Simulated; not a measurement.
# Ba2Cr2S3, PBE +U: a self-consistent calculation at fixed positions

Program: an electronic-structure code (development build), plane waves with its own PAW datasets. The cell is a crystal's, with a point defect. It was generated, and needn't be a real material.

## Input

Lengths are in Å, energies in eV and positions fractional. Keys for the starting density, mixing and convergence are left out.

```yaml
crystal:
  lattice:
    - [4.25106, 0.000625, -0.002467]
    - [0.000703, 4.793179, -0.001905]
    - [-0.005468, -0.003753, 9.406103]
  symmetry: { detect: false, time_reversal: true }
  atoms:
    - { symbol: Ba, position: [0.234657, 0.740663, 0.317089] }
    - { symbol: Ba, position: [0.73305, 0.218285, 0.669317] }
    - { symbol: Cr, position: [0.760871, 0.252103, 0.088368], spin: 3.0 }
    - { symbol: Cr, position: [0.247991, 0.735903, 0.871302], spin: 3.0 }
    - { symbol: S, position: [0.800264, 0.780053, 0.061063] }
    - { symbol: S, position: [0.716539, 0.252414, 0.345636] }
    - { symbol: S, position: [0.259974, 0.689572, 0.672535] }
kpoints:
  mp_grid: { grid: [4, 4, 2], shift: [0.5, 0.0, 0.0] }
magnetization:
  spin_polarized: true
scf:
  occupations: { method: fermi_dirac }
  lower_state_search: standard
hamiltonian:
  pseudopotentials: { kind: paw }
  xc: pbe
  hubbard:
    projectors: all-electron-ortho-atomic
    sites: [{ species: Cr, l: d, u_eff: 5.88 }]
basis:
  ecutwfc: 420
```

## Result

- Free energy: -21362.7673 eV per cell, -3051.8239 eV per atom (its zero depends on the PAW datasets)
- Energy extrapolated to zero smearing: -21362.7610 eV per cell
- Valence electrons: 66
- k-points at the start of the run: 16
- Spin: collinear
- Total spin moment of the cell: about 0.0 μB

Electrons near each atom are the smooth valence density's integral over a sphere (radii in Å: Ba 1.40, Cr 1.40, S 1.32). The spheres may overlap, only waves up to 11 Å⁻¹ are summed, and the values aren't ionic charges. The spin moments are the program's own, from other spheres that don't overlap.

| Atom | Electrons | Spin moment, μB |
|---|---|---|
| Ba 1 | 7.37 | 0.01 |
| Ba 2 | 7.37 | -0.03 |
| Cr 3 | 13.16 | 3.69 |
| Cr 4 | 13.62 | -3.14 |
| S 5 | 5.44 | -0.04 |
| S 6 | 5.39 | -0.02 |
| S 7 | 5.88 | 0.03 |

Long-wave Fourier components of the smooth valence density, as its integral over the cell times exp(-iG·r), in electrons:

| h k l | d, Å | Re | Im |
|---|---|---|---|
| 0 0 1 | 9.406 | 12.1 | 0.46 |
| 0 1 0 | 4.793 | -1.27 | 4.23 |
| 0 0 2 | 4.703 | -3.62 | -1.95 |
| 0 1 -1 | 4.272 | 9.90 | 3.92 |
| 0 1 1 | 4.269 | -9.29 | 1.88 |
| 1 0 0 | 4.251 | 1.00 | 3.87 |
| 1 0 -1 | 3.876 | -9.93 | 5.54 |
| 1 0 1 | 3.872 | 14.9 | 3.14 |
| 0 1 -2 | 3.358 | 18.7 | -2.81 |
| 0 1 2 | 3.356 | -17.0 | -5.06 |
| 1 1 0 | 3.181 | 30.1 | 4.88 |
| 1 -1 0 | 3.180 | -29.8 | 1.74 |
| 1 0 -2 | 3.155 | -20.0 | 8.85 |
| 1 0 2 | 3.152 | 22.4 | 7.00 |

This state isn't known to be the ground state.
